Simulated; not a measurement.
# Zn2Hg2, PBE: a self-consistent calculation at fixed positions

Program: an electronic-structure code (development build), plane waves with its own PAW datasets. The cell is a known structure type with other elements put in, then strained and with its atoms displaced. It was generated, and needn't be a real material.

## Input

Lengths are in Å, energies in eV and positions fractional. Keys for the starting density, mixing and convergence are left out.

```yaml
crystal:
  lattice:
    - [0.009656, 3.686057, 3.696852]
    - [3.711333, 0.013377, 3.693131]
    - [3.711308, 3.682311, 0.013402]
  atoms:
    - { symbol: Zn, position: [0.495245, 0.522264, 0.491136] }
    - { symbol: Zn, position: [0.734846, 0.736615, 0.742269] }
    - { symbol: Hg, position: [0.992147, 0.985015, 0.995416] }
    - { symbol: Hg, position: [0.250009, 0.21469, 0.219056] }
kpoints:
  mp_grid: { grid: [4, 4, 4], shift: [0.0, 0.5, 0.5] }
magnetization:
  spin_polarized: false
scf:
  occupations: { method: fermi_dirac }
  lower_state_search: "off"
hamiltonian:
  pseudopotentials: { kind: paw }
  xc: pbe
basis:
  ecutwfc: 420
```

## Result

- Free energy: -34264.1046 eV per cell, -8566.0262 eV per atom (its zero depends on the PAW datasets)
- Energy extrapolated to zero smearing: -34264.0936 eV per cell
- Valence electrons: 64
- k-points at the start of the run: 32
- Spin: not polarised

Electrons near each atom are the smooth valence density's integral over a sphere (radii in Å: Zn 1.40, Hg 1.40). The spheres may overlap, only waves up to 11 Å⁻¹ are summed, and the values aren't ionic charges.

| Atom | Electrons |
|---|---|
| Zn 1 | 10.85 |
| Zn 2 | 10.84 |
| Hg 3 | 18.49 |
| Hg 4 | 18.52 |

Long-wave Fourier components of the smooth valence density, as its integral over the cell times exp(-iG·r), in electrons:

| h k l | d, Å | Re | Im |
|---|---|---|---|
| 1 1 1 | 4.276 | 1.49 | 7.95 |
| 1 0 0 | 4.261 | 4.84 | -5.36 |
| 0 1 0 | 4.255 | 8.42 | -2.60 |
| 0 0 1 | 4.255 | 8.33 | -5.60 |
| 0 1 1 | 3.707 | 1.18 | -6.10 |
| 1 1 0 | 3.688 | 0.30 | -3.79 |
| 1 0 1 | 3.678 | 0.29 | -2.20 |
| 1 2 1 | 2.618 | 34.5 | 10.3 |
| 1 1 2 | 2.614 | 35.0 | 10.6 |
| 1 0 -1 | 2.611 | 37.2 | -1.74 |
| 2 1 1 | 2.610 | 35.8 | 9.12 |
| 1 -1 0 | 2.607 | 37.0 | -1.51 |
| 0 1 -1 | 2.598 | 37.1 | -0.21 |
| 1 2 2 | 2.237 | 6.14 | 4.01 |

This state isn't known to be the ground state.
